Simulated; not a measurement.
# HgRu, PBE with spin-orbit coupling: a self-consistent calculation at fixed positions

Program: an electronic-structure code (development build), plane waves with its own PAW datasets. The cell is a known structure type with other elements put in, at an estimated volume. It was generated, and needn't be a real material.

## Input

Lengths are in Å, energies in eV and positions fractional. Keys for the starting density, mixing and convergence are left out.

```yaml
crystal:
  lattice:
    - [0.0, 2.67335712, 2.67335712]
    - [2.67335712, 0.0, 2.67335712]
    - [2.67335712, 2.67335712, 0.0]
  atoms:
    - { symbol: Hg, position: [0.0, 0.0, 0.0] }
    - { symbol: Ru, position: [0.5, 0.5, 0.5], spin: 2, spin_axis: [0.76576, -0.61072, 0.20158] }
kpoints:
  mp_grid: { grid: [6, 6, 6], shift: [0.0, 0.0, 0.0] }
magnetization:
  noncollinear: true
  spin_orbit: true
scf:
  occupations: { method: fermi_dirac }
hamiltonian:
  pseudopotentials: { kind: paw_fr }
  xc: pbe
basis:
  ecutwfc: 420
```

## Result

- Free energy: -19732.0422 eV per cell, -9866.0211 eV per atom (its zero depends on the PAW datasets)
- Energy extrapolated to zero smearing: -19731.9935 eV per cell
- Valence electrons: 36
- k-points at the start of the run: 112
- Spin: spinor wavefunctions
- Total spin moment of the cell: about (1.1, -0.9, 0.3) μB

Electrons near each atom are the smooth valence density's integral over a sphere (radii in Å: Hg 1.40, Ru 1.40). The spheres may overlap, only waves up to 11 Å⁻¹ are summed, and the values aren't ionic charges. The spin moments are the program's own, under a smooth weight round each atom that overlaps its neighbours', so an atom can show some of a neighbour's spin and they needn't add up to the total.

| Atom | Electrons | Spin moment (x, y, z), μB |
|---|---|---|
| Hg 1 | 18.87 | 0.04, -0.03, 0.01 |
| Ru 2 | 14.95 | 0.90, -0.72, 0.24 |

Long-wave Fourier components of the smooth valence density, as its integral over the cell times exp(-iG·r), in electrons:

| h k l | d, Å | Re | Im |
|---|---|---|---|
| 0 1 0 | 3.087 | 2.88 | 0.00 |
| 1 0 0 | 3.087 | 2.88 | 0.00 |
| 1 1 1 | 3.087 | 2.88 | 0.00 |
| 0 0 1 | 3.087 | 2.88 | 0.00 |
| 0 1 1 | 2.673 | 19.7 | 0.00 |
| 1 0 1 | 2.673 | 19.7 | 0.00 |
| 1 1 0 | 2.673 | 19.7 | 0.00 |
| 1 -1 0 | 1.890 | 12.3 | 0.00 |
| 0 1 -1 | 1.890 | 12.3 | 0.00 |
| 1 0 -1 | 1.890 | 12.3 | 0.00 |
| 1 1 2 | 1.890 | 12.3 | 0.00 |
| 1 2 1 | 1.890 | 12.3 | 0.00 |
| 2 1 1 | 1.890 | 12.3 | 0.00 |
| 0 2 1 | 1.612 | 1.31 | 0.00 |

This state isn't known to be the ground state.
